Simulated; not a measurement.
# BiAgK2I6, a composed functional: a self-consistent calculation at fixed positions

Program: an electronic-structure code (development build), plane waves with its own PAW datasets. The cell is a known structure type with other elements put in, at an estimated volume. It was generated, and needn't be a real material.

## Input

Lengths are in Å, energies in eV and positions fractional. Keys for the starting density, mixing and convergence are left out.

```yaml
crystal:
  lattice:
    - [0.0, 5.933663, 5.933663]
    - [5.933663, 0.0, 5.933663]
    - [5.933663, 5.933663, 0.0]
  atoms:
    - { symbol: Bi, position: [0.0, 0.0, 0.0] }
    - { symbol: Ag, position: [0.5, 0.5, 0.5] }
    - { symbol: K, position: [0.25, 0.25, 0.25] }
    - { symbol: K, position: [0.75, 0.75, 0.75] }
    - { symbol: I, position: [0.25055, 0.74945, 0.25055] }
    - { symbol: I, position: [0.25055, 0.74945, 0.74945] }
    - { symbol: I, position: [0.74945, 0.25055, 0.74945] }
    - { symbol: I, position: [0.74945, 0.25055, 0.25055] }
    - { symbol: I, position: [0.25055, 0.25055, 0.74945] }
    - { symbol: I, position: [0.74945, 0.74945, 0.25055] }
kpoints:
  mp_grid: { grid: [3, 3, 3], shift: [0.0, 0.0, 0.0] }
magnetization:
  spin_polarized: false
scf:
  occupations: { method: fermi_dirac }
  lower_state_search: "off"
hamiltonian:
  pseudopotentials: { kind: paw }
  xc: { exchange: r2scan, correlation: pbesol }
basis:
  ecutwfc: 500
```

## Result

- Free energy: -68365.8145 eV per cell, -6836.5815 eV per atom (its zero depends on the PAW datasets)
- Energy extrapolated to zero smearing: -68365.8145 eV per cell
- Valence electrons: 154
- k-points at the start of the run: 4
- Spin: not polarised

Electrons near each atom are the smooth valence density's integral over a sphere (radii in Å: Bi 1.40, Ag 1.40, K 1.40, I 1.40). The spheres may overlap, only waves up to 11 Å⁻¹ are summed, and the values aren't ionic charges.

| Atom | Electrons |
|---|---|
| Bi 1 | 12.66 |
| Ag 2 | 17.93 |
| K 3 | 7.74 |
| K 4 | 7.74 |
| I 5 | 15.13 |
| I 6 | 15.13 |
| I 7 | 15.13 |
| I 8 | 15.13 |
| I 9 | 15.13 |
| I 10 | 15.13 |

Long-wave Fourier components of the smooth valence density, as its integral over the cell times exp(-iG·r), in electrons:

| h k l | d, Å | Re | Im |
|---|---|---|---|
| 1 1 1 | 6.852 | -4.86 | 0.00 |
| 0 0 1 | 6.852 | -4.86 | 0.00 |
| 0 1 0 | 6.852 | -4.86 | 0.00 |
| 1 0 0 | 6.852 | -4.86 | 0.00 |
| 0 1 1 | 5.934 | 43.8 | 0.00 |
| 1 0 1 | 5.934 | 43.8 | 0.00 |
| 1 1 0 | 5.934 | 43.8 | 0.00 |
| 1 2 1 | 4.196 | 12.3 | 0.00 |
| 2 1 1 | 4.196 | 12.3 | 0.00 |
| 0 1 -1 | 4.196 | 12.3 | 0.00 |
| 1 0 -1 | 4.196 | 12.3 | 0.00 |
| 1 1 2 | 4.196 | 12.3 | 0.00 |
| 1 -1 0 | 4.196 | 12.3 | 0.00 |
| 0 1 2 | 3.578 | -4.84 | 0.00 |

This state isn't known to be the ground state.
